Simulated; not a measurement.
# Fe4Si2O8, PBEsol: a self-consistent calculation at fixed positions

Program: an electronic-structure code (development build), plane waves with its own PAW datasets. The cell is a slab in vacuum. It was generated, and needn't be a real material.

## Input

Lengths are in Å, energies in eV and positions fractional. Keys for the starting density, mixing and convergence are left out.

```yaml
crystal:
  lattice:
    - [8.294567, 0.0, 0.0]
    - [0.058245, 5.881075, 0.0]
    - [0.0, 0.0, 10.822258]
  atoms:
    - { symbol: Fe, position: [0.024845, 0.639862, 0.196889], spin: 4.0 }
    - { symbol: Fe, position: [0.266147, 0.866565, 0.072278], spin: 4.0 }
    - { symbol: Fe, position: [0.74649, 0.369396, 0.081113], spin: 4.0 }
    - { symbol: Fe, position: [0.019386, 0.14022, 0.208782], spin: 4.0 }
    - { symbol: Si, position: [0.389077, 0.393677, 0.204919] }
    - { symbol: Si, position: [0.625805, 0.888443, 0.209631] }
    - { symbol: O, position: [0.742436, 0.112135, 0.205872] }
    - { symbol: O, position: [0.496397, 0.397952, 0.086878] }
    - { symbol: O, position: [0.536452, 0.882133, 0.073794] }
    - { symbol: O, position: [0.272752, 0.618309, 0.202915] }
    - { symbol: O, position: [0.031355, 0.361585, 0.072346] }
    - { symbol: O, position: [0.265503, 0.138776, 0.21018] }
    - { symbol: O, position: [0.744552, 0.653962, 0.219204] }
    - { symbol: O, position: [0.000267, 0.867029, 0.060088] }
kpoints:
  mp_grid: { grid: [2, 3, 1], shift: [0.0, 0.0, 0.0] }
magnetization:
  spin_polarized: true
scf:
  occupations: { method: fermi_dirac }
hamiltonian:
  pseudopotentials: { kind: paw }
  xc: pbesol
basis:
  ecutwfc: 420
```

## Result

- Free energy: -23514.8973 eV per cell, -1679.6355 eV per atom (its zero depends on the PAW datasets)
- Energy extrapolated to zero smearing: -23514.7133 eV per cell
- Valence electrons: 120
- k-points at the start of the run: 4
- Spin: collinear
- Total spin moment of the cell: about 16.1 μB

Electrons near each atom are the smooth valence density's integral over a sphere (radii in Å: Fe 1.40, Si 1.40, O 0.95). The spheres may overlap, only waves up to 11 Å⁻¹ are summed, and the values aren't ionic charges. The spin moments are the program's own, from other spheres that don't overlap.

| Atom | Electrons | Spin moment, μB |
|---|---|---|
| Fe 1 | 15.28 | 3.25 |
| Fe 2 | 15.01 | 3.35 |
| Fe 3 | 14.97 | 3.38 |
| Fe 4 | 15.25 | 3.21 |
| Si 5 | 5.68 | -0.03 |
| Si 6 | 5.62 | -0.03 |
| O 7 | 5.73 | 0.10 |
| O 8 | 5.76 | 0.05 |
| O 9 | 5.65 | 0.04 |
| O 10 | 5.77 | 0.10 |
| O 11 | 5.47 | 0.44 |
| O 12 | 5.61 | 0.12 |
| O 13 | 5.65 | 0.09 |
| O 14 | 5.44 | 0.45 |

Long-wave Fourier components of the smooth valence density, as the integral over the cell of the density times exp(-iG·r), in electrons:

| h k l | d, Å | Re | Im |
|---|---|---|---|
| 0 0 1 | 10.822 | 65.4 | -83.9 |
| 1 0 0 | 8.294 | 21.3 | -3.69 |
| 1 0 1 | 6.583 | 3.11 | -21.8 |
| 1 0 -1 | 6.583 | 8.44 | 18.0 |
| 0 1 0 | 5.881 | 0.14 | 1.07 |
| 0 0 2 | 5.411 | -17.5 | -69.7 |
| 0 1 1 | 5.167 | -0.69 | 2.19 |
| 0 1 -1 | 5.167 | 0.27 | 1.08 |
| 1 1 0 | 4.820 | 15.3 | -13.7 |
| 1 -1 0 | 4.775 | -14.8 | -11.1 |
| 1 0 2 | 4.532 | -19.2 | -8.66 |
| 1 0 -2 | 4.532 | -15.4 | 11.2 |
| 1 1 1 | 4.403 | 9.87 | -18.9 |
| 1 1 -1 | 4.403 | 19.8 | -6.89 |

This state isn't known to be the ground state.
